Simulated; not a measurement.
# HfCo2Ga, r2SCAN: a self-consistent calculation at fixed positions

Program: an electronic-structure code (development build), plane waves with its own PAW datasets. The cell is a known structure type with other elements put in, at an estimated volume. It was generated, and needn't be a real material.

## Input

Lengths are in Å, energies in eV and positions fractional. Keys for the starting density, mixing and convergence are left out.

```yaml
crystal:
  lattice:
    - [0.0, 2.992559, 2.992559]
    - [2.992559, 0.0, 2.992559]
    - [2.992559, 2.992559, 0.0]
  atoms:
    - { symbol: Hf, position: [0.0, 0.0, 0.0] }
    - { symbol: Co, position: [0.25, 0.25, 0.25] }
    - { symbol: Co, position: [0.75, 0.75, 0.75] }
    - { symbol: Ga, position: [0.5, 0.5, 0.5] }
kpoints:
  mp_grid: { grid: [5, 5, 5], shift: [0.0, 0.0, 0.0] }
magnetization:
  spin_polarized: false
scf:
  occupations: { method: fermi_dirac }
  lower_state_search: "off"
hamiltonian:
  pseudopotentials: { kind: paw }
  xc: r2scan
basis:
  ecutwfc: 500
```

## Result

- Free energy: -29787.9068 eV per cell, -7446.9767 eV per atom (its zero depends on the PAW datasets)
- Energy extrapolated to zero smearing: -29787.8464 eV per cell
- Valence electrons: 73
- k-points at the start of the run: 10
- Spin: not polarised

Electrons near each atom are the smooth valence density's integral over a sphere (radii in Å: Hf 1.40, Co 1.39, Ga 1.40). The spheres may overlap, only waves up to 11 Å⁻¹ are summed, and the values aren't ionic charges.

| Atom | Electrons |
|---|---|
| Hf 1 | 24.36 |
| Co 2 | 17.06 |
| Co 3 | 17.06 |
| Ga 4 | 12.54 |

Long-wave Fourier components of the smooth valence density, as its integral over the cell times exp(-iG·r), in electrons:

| h k l | d, Å | Re | Im |
|---|---|---|---|
| 0 0 1 | 3.455 | 9.17 | 0.00 |
| 0 1 0 | 3.455 | 9.17 | 0.00 |
| 1 0 0 | 3.455 | 9.17 | 0.00 |
| 1 1 1 | 3.455 | 9.17 | 0.00 |
| 0 1 1 | 2.993 | 1.19 | 0.00 |
| 1 0 1 | 2.993 | 1.19 | 0.00 |
| 1 1 0 | 2.993 | 1.19 | 0.00 |
| 0 1 -1 | 2.116 | 40.2 | 0.00 |
| 1 0 -1 | 2.116 | 40.2 | 0.00 |
| 1 1 2 | 2.116 | 40.2 | 0.00 |
| 1 2 1 | 2.116 | 40.2 | 0.00 |
| 1 -1 0 | 2.116 | 40.2 | 0.00 |
| 2 1 1 | 2.116 | 40.2 | 0.00 |
| 0 1 2 | 1.805 | 4.27 | 0.00 |

This state isn't known to be the ground state.
